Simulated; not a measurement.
# Cd2O6V2, PBE: a self-consistent calculation at fixed positions

Program: an electronic-structure code (development build), plane waves with its own PAW datasets. The cell is a known structure type with other elements put in, then strained and with its atoms displaced. It was generated, and needn't be a real material.

## Input

Lengths are in Å, energies in eV and positions fractional. Keys for the starting density, mixing and convergence are left out.

```yaml
crystal:
  lattice:
    - [2.658241, 4.661709, -0.041967]
    - [-2.707433, 4.690109, -0.027907]
    - [0.003106, -3.155412, 5.100197]
  atoms:
    - { symbol: Cd, position: [0.166088, 0.129888, 0.447582] }
    - { symbol: Cd, position: [0.842883, 0.875073, 0.57941] }
    - { symbol: O, position: [0.467927, 0.716717, 0.241198] }
    - { symbol: O, position: [0.09508, 0.437674, 0.23715] }
    - { symbol: O, position: [0.733171, 0.037908, 0.231608] }
    - { symbol: O, position: [0.553536, 0.2883, 0.777787] }
    - { symbol: O, position: [0.939554, 0.535213, 0.757528] }
    - { symbol: O, position: [0.293382, 0.937405, 0.781912] }
    - { symbol: V, position: [0.358744, 0.375528, 0.063287] }
    - { symbol: V, position: [0.62473, 0.676296, 0.946813] }
kpoints:
  mp_grid: { grid: [4, 4, 4], shift: [0.5, 0.0, 0.0] }
magnetization:
  spin_polarized: false
scf:
  occupations: { method: fermi_dirac }
  lower_state_search: "off"
hamiltonian:
  pseudopotentials: { kind: paw }
  xc: pbe
basis:
  ecutwfc: 420
```

## Result

- Free energy: -25739.7466 eV per cell, -2573.9747 eV per atom (its zero depends on the PAW datasets)
- Energy extrapolated to zero smearing: -25739.5838 eV per cell
- Valence electrons: 102
- k-points at the start of the run: 32
- Spin: not polarised

Electrons near each atom are the smooth valence density's integral over a sphere (radii in Å: Cd 1.40, O 0.95, V 1.40). The spheres may overlap, only waves up to 11 Å⁻¹ are summed, and the values aren't ionic charges.

| Atom | Electrons |
|---|---|
| Cd 1 | 18.74 |
| Cd 2 | 18.75 |
| O 3 | 5.66 |
| O 4 | 5.56 |
| O 5 | 5.60 |
| O 6 | 5.63 |
| O 7 | 5.58 |
| O 8 | 5.66 |
| V 9 | 12.41 |
| V 10 | 12.58 |

Long-wave Fourier components of the smooth valence density, as its integral over the cell times exp(-iG·r), in electrons:

| h k l | d, Å | Re | Im |
|---|---|---|---|
| 0 0 1 | 5.076 | -7.47 | 1.85 |
| 1 1 -1 | 4.488 | 6.04 | 1.18 |
| 0 1 0 | 4.466 | 8.55 | 1.48 |
| 1 0 0 | 4.417 | 0.77 | -1.32 |
| 0 1 -1 | 3.989 | -18.8 | 0.23 |
| 1 0 -1 | 3.979 | -14.6 | -1.08 |
| 1 1 0 | 3.958 | -15.5 | 0.68 |
| 1 1 -2 | 2.974 | -34.0 | -3.23 |
| 0 1 1 | 2.948 | -34.0 | 4.05 |
| 1 0 1 | 2.924 | -34.6 | 1.87 |
| 1 2 -1 | 2.708 | 27.5 | -3.64 |
| 2 1 -1 | 2.683 | 26.7 | 1.41 |
| 1 -1 0 | 2.683 | 28.9 | 4.70 |
| 1 0 -2 | 2.559 | -5.90 | 0.44 |

This state isn't known to be the ground state.
